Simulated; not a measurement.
# Rh2TbSi2, PBE +U: a self-consistent calculation at fixed positions

Program: an electronic-structure code (development build), plane waves with its own PAW datasets. The cell matches entry 1537997 of the Crystallography Open Database, at 1.023 times its volume per atom.

## Input

Lengths are in Å, energies in eV and positions fractional. Keys for the starting density, mixing and convergence are left out.

```yaml
crystal:
  lattice:
    - [-2.03408227, 2.03408227, 5.01340565]
    - [2.03408227, -2.03408227, 5.01340565]
    - [2.03408227, 2.03408227, -5.01340565]
  atoms:
    - { symbol: Rh, position: [0.75, 0.25, 0.5], spin: 1.0 }
    - { symbol: Rh, position: [0.25, 0.75, 0.5], spin: 1.0 }
    - { symbol: Tb, position: [0.0, 0.0, 0.0], spin: 6.0 }
    - { symbol: Si, position: [0.377, 0.377, 0.0] }
    - { symbol: Si, position: [0.623, 0.623, 0.0] }
kpoints:
  mp_grid: { grid: [5, 5, 6], shift: [0.0, 0.0, 0.5] }
magnetization:
  spin_polarized: true
scf:
  occupations: { method: fermi_dirac }
hamiltonian:
  pseudopotentials: { kind: paw }
  xc: pbe
  hubbard:
    projectors: all-electron-ortho-atomic
    sites: [{ species: Tb, l: f, u_eff: 3.63 }]
basis:
  ecutwfc: 420
```

## Result

- Free energy: -24026.3756 eV per cell, -4805.2751 eV per atom (its zero depends on the PAW datasets)
- Energy extrapolated to zero smearing: -24026.3370 eV per cell
- Valence electrons: 61
- k-points at the start of the run: 75 (the crystal's symmetry wasn't imposed)
- Spin: collinear
- Total spin moment of the cell: about 6.2 μB

Electrons near each atom are the smooth valence density's integral over a sphere (radii in Å: Rh 1.40, Tb 1.40, Si 1.40). The spheres may overlap, only waves up to 11 Å⁻¹ are summed, and the values aren't ionic charges. The spin moments are the program's own, from other spheres that don't overlap.

| Atom | Electrons | Spin moment, μB |
|---|---|---|
| Rh 1 | 16.57 | 0.01 |
| Rh 2 | 16.57 | 0.01 |
| Tb 3 | 16.69 | 6.05 |
| Si 4 | 3.87 | -0.01 |
| Si 5 | 3.87 | -0.01 |

Eigenvalues of the Hubbard occupation matrices (spin up; spin down):

- Tb 3 4f: 1.00 1.00 1.00 1.00 1.00 1.00 1.00; 0.01 0.01 0.01 0.01 0.01 0.02 0.99

Long-wave Fourier components of the smooth valence density, as its integral over the cell times exp(-iG·r), in electrons:

| h k l | d, Å | Re | Im |
|---|---|---|---|
| 1 1 -1 | 5.013 | -13.0 | 0.00 |
| 0 1 0 | 3.770 | 10.8 | 0.00 |
| 0 1 -1 | 3.770 | 10.8 | 0.00 |
| 1 0 0 | 3.770 | 10.8 | 0.00 |
| 1 0 -1 | 3.770 | 10.8 | 0.00 |
| 0 0 1 | 2.877 | -7.73 | 0.00 |
| 1 -1 0 | 2.877 | -7.73 | 0.00 |
| 1 2 -2 | 2.583 | 10.9 | 0.00 |
| 1 2 -1 | 2.583 | 10.9 | 0.00 |
| 2 1 -2 | 2.583 | 10.9 | 0.00 |
| 2 1 -1 | 2.583 | 10.9 | 0.00 |
| 2 2 -2 | 2.507 | 26.5 | 0.00 |
| 0 2 -1 | 2.495 | 27.6 | 0.00 |
| 1 1 0 | 2.495 | 27.6 | 0.00 |

This state isn't known to be the ground state. An open f shell has many self-consistent states, and a run often ends in a higher one.
